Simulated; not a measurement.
# Mn2Se4Cs4, LDA: a self-consistent calculation at fixed positions

Program: an electronic-structure code (development build), plane waves with its own PAW datasets. The cell matches entry 1539896 of the Crystallography Open Database, at 1.022 times its volume per atom.

## Input

Lengths are in Å, energies in eV and positions fractional. Keys for the starting density, mixing and convergence are left out.

```yaml
crystal:
  lattice:
    - [0.0, 0.0, 6.732517]
    - [7.644086, 0.0, 0.0]
    - [3.822043, 7.213483, -3.366258]
  atoms:
    - { symbol: Mn, position: [0.25, 0.0, 0.0] }
    - { symbol: Mn, position: [0.75, 0.0, 0.0] }
    - { symbol: Se, position: [0.90209, 0.27841, 0.80418] }
    - { symbol: Se, position: [0.09791, 0.72159, 0.19582] }
    - { symbol: Se, position: [0.59791, 0.08259, 0.19582] }
    - { symbol: Se, position: [0.40209, 0.91741, 0.80418] }
    - { symbol: Cs, position: [0.14886, 0.19093, 0.29772] }
    - { symbol: Cs, position: [0.85114, 0.80907, 0.70228] }
    - { symbol: Cs, position: [0.35114, 0.48865, 0.70228] }
    - { symbol: Cs, position: [0.64886, 0.51135, 0.29772] }
kpoints:
  mp_grid: { grid: [3, 3, 3], shift: [0.0, 0.0, 0.0] }
magnetization:
  spin_polarized: false
scf:
  occupations: { method: gaussian, width: 0.0241 }
  lower_state_search: "off"
hamiltonian:
  pseudopotentials: { kind: paw }
  xc: lda
basis:
  ecutwfc: 420
```

## Result

- Free energy: -51239.0672 eV per cell, -5123.9067 eV per atom (its zero depends on the PAW datasets)
- Energy extrapolated to zero smearing: -51239.0653 eV per cell
- Valence electrons: 130
- k-points at the start of the run: 8
- Spin: not polarised

Electrons near each atom are the smooth valence density's integral over a sphere (radii in Å: Mn 1.40, Se 1.40, Cs 1.40). The spheres may overlap, only waves up to 11 Å⁻¹ are summed, and the values aren't ionic charges.

| Atom | Electrons |
|---|---|
| Mn 1 | 14.17 |
| Mn 2 | 14.17 |
| Se 3 | 14.96 |
| Se 4 | 14.96 |
| Se 5 | 14.96 |
| Se 6 | 14.96 |
| Cs 7 | 6.69 |
| Cs 8 | 6.69 |
| Cs 9 | 6.69 |
| Cs 10 | 6.69 |

Long-wave Fourier components of the smooth valence density, as its integral over the cell times exp(-iG·r), in electrons:

| h k l | d, Å | Re | Im |
|---|---|---|---|
| 0 0 1 | 7.213 | 39.4 | 0.00 |
| 0 1 0 | 6.755 | 39.2 | 0.00 |
| 0 1 1 | 6.755 | 39.2 | 0.00 |
| 1 1 1 | 4.138 | 28.6 | 0.00 |
| 1 1 -1 | 4.138 | -28.6 | 0.00 |
| 1 -1 0 | 4.138 | -28.6 | 0.00 |
| 1 -1 -2 | 4.138 | 28.6 | 0.00 |
| 0 1 2 | 4.071 | 27.6 | 0.00 |
| 0 1 -1 | 4.071 | 27.6 | 0.00 |
| 0 2 1 | 3.822 | -16.4 | 0.00 |
| 0 0 2 | 3.607 | -28.6 | 0.00 |
| 0 2 0 | 3.377 | 13.7 | 0.00 |
| 0 2 2 | 3.377 | 13.7 | 0.00 |
| 2 0 -1 | 3.366 | 39.4 | 0.00 |

This state isn't known to be the ground state.
